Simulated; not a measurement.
# Ni2F6, PBE +U with spin-orbit coupling: a self-consistent calculation at fixed positions

Program: an electronic-structure code (development build), plane waves with its own PAW datasets. The cell is a known structure type with other elements put in, then strained and with its atoms displaced. It was generated, and needn't be a real material.

## Input

Lengths are in Å, energies in eV and positions fractional. Keys for the starting density, mixing and convergence are left out.

```yaml
crystal:
  lattice:
    - [0.033759, -2.688659, 4.013749]
    - [2.309712, -1.570453, -4.005651]
    - [3.068107, 1.477838, 3.987056]
  atoms:
    - { symbol: Ni, position: [0.931738, 0.958389, 0.024103], spin: 2, spin_axis: [1.0, 0.0, 0.0] }
    - { symbol: Ni, position: [0.512094, 0.541133, 0.521277], spin: 2, spin_axis: [-0.5, 0.86602, 0.0] }
    - { symbol: F, position: [0.366369, 0.93416, 0.785589] }
    - { symbol: F, position: [0.099935, 0.238898, 0.73055] }
    - { symbol: F, position: [0.766386, 0.590011, 0.754555] }
    - { symbol: F, position: [0.652889, 0.113554, 0.211573] }
    - { symbol: F, position: [0.8474, 0.766184, 0.293691] }
    - { symbol: F, position: [0.255459, 0.417256, 0.26744] }
kpoints:
  mp_grid: { grid: [5, 5, 4], shift: [0.5, 0.5, 0.0] }
magnetization:
  noncollinear: true
  spin_orbit: true
scf:
  occupations: { method: fermi_dirac }
hamiltonian:
  pseudopotentials: { kind: paw_fr }
  xc: pbe
  hubbard:
    projectors: all-electron-ortho-atomic
    sites: [{ species: Ni, l: d, u_eff: 3.38 }]
basis:
  ecutwfc: 420
```

## Result

- Free energy: -16521.5865 eV per cell, -2065.1983 eV per atom (its zero depends on the PAW datasets)
- Energy extrapolated to zero smearing: -16521.5753 eV per cell
- Valence electrons: 78
- k-points at the start of the run: 100
- Spin: spinor wavefunctions
- Total spin moment of the cell: about (-0.3, 1.5, -1.3) μB

Electrons near each atom are the smooth valence density's integral over a sphere (radii in Å: Ni 1.38, F 0.96). The spheres may overlap, only waves up to 11 Å⁻¹ are summed, and the values aren't ionic charges. The spin moments are the program's own, under a smooth weight round each atom that overlaps its neighbours', so an atom can show some of a neighbour's spin and they needn't add up to the total.

| Atom | Electrons | Spin moment (x, y, z), μB |
|---|---|---|
| Ni 1 | 19.33 | -0.24, 0.86, -0.27 |
| Ni 2 | 18.28 | -0.02, 0.52, -0.92 |
| F 3 | 6.66 | -0.01, 0.07, -0.09 |
| F 4 | 6.64 | -0.01, 0.03, -0.01 |
| F 5 | 6.69 | -0.03, 0.12, -0.07 |
| F 6 | 6.86 | -0.03, 0.13, -0.07 |
| F 7 | 6.83 | -0.03, 0.15, -0.11 |
| F 8 | 6.62 | 0.00, 0.02, -0.02 |

Eigenvalues of the Hubbard occupation matrices (spin and orbital together):

- Ni 1 3d: 0.22 0.37 0.48 0.96 0.99 0.99 0.99 1.00 1.00 1.00
- Ni 2 3d: 0.19 0.33 0.57 0.98 0.99 1.00 1.00 1.00 1.00 1.00

Long-wave Fourier components of the smooth valence density, as its integral over the cell times exp(-iG·r), in electrons:

| h k l | d, Å | Re | Im |
|---|---|---|---|
| 0 0 1 | 4.443 | -0.12 | 0.04 |
| 0 1 0 | 4.085 | 0.78 | 6.29 |
| 1 -1 1 | 4.003 | 2.22 | -2.58 |
| 1 0 0 | 3.945 | -0.04 | 8.96 |
| 1 0 1 | 3.610 | 29.8 | 2.82 |
| 1 -1 0 | 3.566 | 31.5 | 5.35 |
| 0 1 -1 | 3.496 | 29.9 | 2.15 |
| 0 1 1 | 2.679 | 25.7 | -3.44 |
| 1 -1 2 | 2.604 | 24.4 | -0.77 |
| 1 0 -1 | 2.556 | 15.3 | 6.13 |
| 1 -2 1 | 2.440 | 8.03 | -0.70 |
| 1 1 0 | 2.427 | 8.18 | 3.42 |
| 2 -1 1 | 2.415 | 9.16 | 5.11 |
| 1 0 2 | 2.291 | 0.86 | 4.77 |

This state isn't known to be the ground state.
